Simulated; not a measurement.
# Bi2O4ClGd, PBE: a self-consistent calculation at fixed positions

Program: an electronic-structure code (development build), plane waves with its own PAW datasets. The cell is strained, with displaced atoms. It was generated, and needn't be a real material.

## Input

Lengths are in Å, energies in eV and positions fractional. Keys for the starting density, mixing and convergence are left out.

```yaml
crystal:
  lattice:
    - [3.891875, -0.009607, 0.009815]
    - [-0.009607, 3.806486, -0.020909]
    - [0.022595, -0.048132, 8.750364]
  atoms:
    - { symbol: Bi, position: [0.529585, 0.493742, 0.728135] }
    - { symbol: Bi, position: [0.508404, 0.5083, 0.264083] }
    - { symbol: O, position: [0.533556, 0.024622, 0.85323] }
    - { symbol: O, position: [0.007982, 0.472809, 0.830436] }
    - { symbol: O, position: [0.478131, 0.009272, 0.145725] }
    - { symbol: O, position: [0.043787, 0.513495, 0.159164] }
    - { symbol: Cl, position: [0.024045, 0.958882, 0.505057] }
    - { symbol: Gd, position: [0.953092, 0.974388, 0.980946] }
kpoints:
  mp_grid: { grid: [5, 5, 2], shift: [0.5, 0.5, 0.0] }
magnetization:
  spin_polarized: false
scf:
  occupations: { method: fermi_dirac }
  lower_state_search: "off"
hamiltonian:
  pseudopotentials: { kind: paw }
  xc: pbe
basis:
  ecutwfc: 420
```

## Result

- Free energy: -37471.0700 eV per cell, -4683.8838 eV per atom (its zero depends on the PAW datasets)
- Energy extrapolated to zero smearing: -37470.7104 eV per cell
- Valence electrons: 79
- k-points at the start of the run: 26
- Spin: not polarised

Electrons near each atom are the smooth valence density's integral over a sphere (radii in Å: Bi 1.40, O 0.95, Cl 1.28, Gd 1.40). The spheres may overlap, only waves up to 11 Å⁻¹ are summed, and the values aren't ionic charges.

| Atom | Electrons |
|---|---|
| Bi 1 | 12.90 |
| Bi 2 | 12.92 |
| O 3 | 5.82 |
| O 4 | 5.78 |
| O 5 | 5.72 |
| O 6 | 5.74 |
| Cl 7 | 6.19 |
| Gd 8 | 16.15 |

Long-wave Fourier components of the smooth valence density, as its integral over the cell times exp(-iG·r), in electrons:

| h k l | d, Å | Re | Im |
|---|---|---|---|
| 0 0 1 | 8.750 | 19.9 | 2.27 |
| 0 0 2 | 4.375 | -10.2 | 1.47 |
| 1 0 0 | 3.892 | -2.54 | 4.01 |
| 0 1 0 | 3.806 | -2.37 | 1.82 |
| 1 0 1 | 3.563 | 4.50 | 5.24 |
| 1 0 -1 | 3.549 | 12.1 | 1.10 |
| 0 1 -1 | 3.504 | 8.60 | -1.48 |
| 0 1 1 | 3.476 | 12.6 | 1.41 |
| 0 0 3 | 2.917 | -5.66 | 3.38 |
| 1 0 2 | 2.915 | 22.9 | 3.87 |
| 1 0 -2 | 2.901 | 28.5 | -1.58 |
| 0 1 -2 | 2.887 | 28.6 | -0.31 |
| 0 1 2 | 2.856 | 30.1 | 5.88 |
| 1 -1 0 | 2.728 | 9.58 | -0.35 |

This state isn't known to be the ground state.
